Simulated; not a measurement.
# H2In4, HSE06: a self-consistent calculation at fixed positions

Program: an electronic-structure code (development build), plane waves with its own PAW datasets. The cell is a known structure type with other elements put in, at an estimated volume. It was generated, and needn't be a real material.

## Input

Lengths are in Å, energies in eV and positions fractional. Keys for the starting density, mixing and convergence are left out.

```yaml
crystal:
  lattice:
    - [0.0, 3.867123, 3.867123]
    - [3.867123, 0.0, 3.867123]
    - [3.867123, 3.867123, 0.0]
  atoms:
    - { symbol: H, position: [0.0, 0.0, 0.0] }
    - { symbol: H, position: [0.25, 0.25, 0.25] }
    - { symbol: In, position: [0.625, 0.625, 0.625] }
    - { symbol: In, position: [0.125, 0.625, 0.625] }
    - { symbol: In, position: [0.625, 0.625, 0.125] }
    - { symbol: In, position: [0.625, 0.125, 0.625] }
kpoints:
  mp_grid: { grid: [2, 2, 2], shift: [0, 0, 0] }
magnetization:
  spin_polarized: false
scf:
  occupations: { method: fermi_dirac, width: 0.0872 }
hamiltonian:
  pseudopotentials: { kind: paw }
  xc: hse06
basis:
  ecutwfc: 420
```

## Result

The hybrid ran on the mesh above. Its free energy and density were then corrected to a 4×4×4 mesh, by adding the change that a PBE run showed between the two meshes.

- Free energy: -22431.6623 eV per cell, -3738.6104 eV per atom (its zero depends on the PAW datasets)
- Valence electrons: 54
- k-points at the start of the run: 3
- Spin: not polarised

Electrons near each atom are the smooth valence density's integral over a sphere (radii in Å: H 0.66, In 1.40). The spheres may overlap, only waves up to 11 Å⁻¹ are summed, and the values aren't ionic charges.

| Atom | Electrons |
|---|---|
| H 1 | 0.50 |
| H 2 | 0.50 |
| In 3 | 11.68 |
| In 4 | 11.68 |
| In 5 | 11.68 |
| In 6 | 11.68 |

Long-wave Fourier components of the smooth valence density, as its integral over the cell times exp(-iG·r), in electrons:

| h k l | d, Å | Re | Im |
|---|---|---|---|
| 0 0 1 | 4.465 | -13.0 | 13.0 |
| 0 1 0 | 4.465 | -13.0 | 13.0 |
| 1 0 0 | 4.465 | -13.0 | 13.0 |
| 1 1 1 | 4.465 | -13.0 | -13.0 |
| 0 1 -1 | 2.735 | 1.40 | 0.00 |
| 1 0 -1 | 2.735 | 1.40 | 0.00 |
| 1 1 2 | 2.735 | 1.40 | 0.00 |
| 1 2 1 | 2.735 | 1.40 | 0.00 |
| 1 -1 0 | 2.735 | 1.40 | 0.00 |
| 2 1 1 | 2.735 | 1.40 | 0.00 |
| 0 1 2 | 2.332 | 8.65 | 8.65 |
| 0 2 1 | 2.332 | 8.65 | 8.65 |
| 1 0 2 | 2.332 | 8.65 | 8.65 |
| 1 1 -1 | 2.332 | 8.65 | -8.65 |

This state isn't known to be the ground state.
